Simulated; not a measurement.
# Bi2Ag2K4, PBE: a self-consistent calculation at fixed positions

Program: an electronic-structure code (development build), plane waves with its own PAW datasets. The cell matches entry 7209319 of the Crystallography Open Database, at 1.004 times its volume per atom.

## Input

Lengths are in Å, energies in eV and positions fractional. Keys for the starting density, mixing and convergence are left out.

```yaml
crystal:
  lattice:
    - [5.286779, 4.19538, 0.0]
    - [5.286779, -4.19538, 0.0]
    - [0.0, 0.0, -6.338127]
  atoms:
    - { symbol: Bi, position: [0.2302, 0.7698, 0.75] }
    - { symbol: Bi, position: [0.7698, 0.2302, 0.25] }
    - { symbol: Ag, position: [0.496, 0.496, 0.0] }
    - { symbol: Ag, position: [0.504, 0.504, 0.5] }
    - { symbol: K, position: [0.678, 0.976, 0.737] }
    - { symbol: K, position: [0.322, 0.024, 0.237] }
    - { symbol: K, position: [0.976, 0.678, 0.263] }
    - { symbol: K, position: [0.024, 0.322, 0.763] }
kpoints:
  mp_grid: { grid: [3, 3, 3], shift: [0.5, 0.5, 0.0] }
magnetization:
  spin_polarized: false
scf:
  occupations: { method: fermi_dirac, width: 0.015 }
  lower_state_search: "off"
hamiltonian:
  pseudopotentials: { kind: paw }
  xc: pbe
basis:
  ecutwfc: 420
```

## Result

- Free energy: -46128.0289 eV per cell, -5766.0036 eV per atom (its zero depends on the PAW datasets)
- Energy extrapolated to zero smearing: -46128.0289 eV per cell
- Valence electrons: 104
- k-points at the start of the run: 8
- Spin: not polarised

Electrons near each atom are the smooth valence density's integral over a sphere (radii in Å: Bi 1.40, Ag 1.40, K 1.40). The spheres may overlap, only waves up to 11 Å⁻¹ are summed, and the values aren't ionic charges.

| Atom | Electrons |
|---|---|
| Bi 1 | 12.96 |
| Bi 2 | 12.96 |
| Ag 3 | 18.03 |
| Ag 4 | 18.03 |
| K 5 | 7.84 |
| K 6 | 7.84 |
| K 7 | 7.84 |
| K 8 | 7.84 |

Long-wave Fourier components of the smooth valence density, as its integral over the cell times exp(-iG·r), in electrons:

| h k l | d, Å | Re | Im |
|---|---|---|---|
| 0 1 0 | 6.573 | -23.0 | 0.00 |
| 1 0 0 | 6.573 | -23.0 | 0.00 |
| 1 1 0 | 5.287 | 41.1 | 0.00 |
| 0 1 1 | 4.562 | -12.3 | -1.94 |
| 0 1 -1 | 4.562 | 12.3 | -1.94 |
| 1 0 1 | 4.562 | 12.3 | -1.94 |
| 1 0 -1 | 4.562 | -12.3 | -1.94 |
| 1 -1 0 | 4.195 | 2.12 | 0.00 |
| 1 1 1 | 4.060 | 0.00 | -0.18 |
| 1 1 -1 | 4.060 | 0.00 | -0.18 |
| 1 -1 1 | 3.498 | -17.1 | 0.00 |
| 1 -1 -1 | 3.498 | 17.1 | 0.00 |
| 0 2 0 | 3.286 | 13.8 | 0.00 |
| 2 0 0 | 3.286 | 13.8 | 0.00 |

This state isn't known to be the ground state.
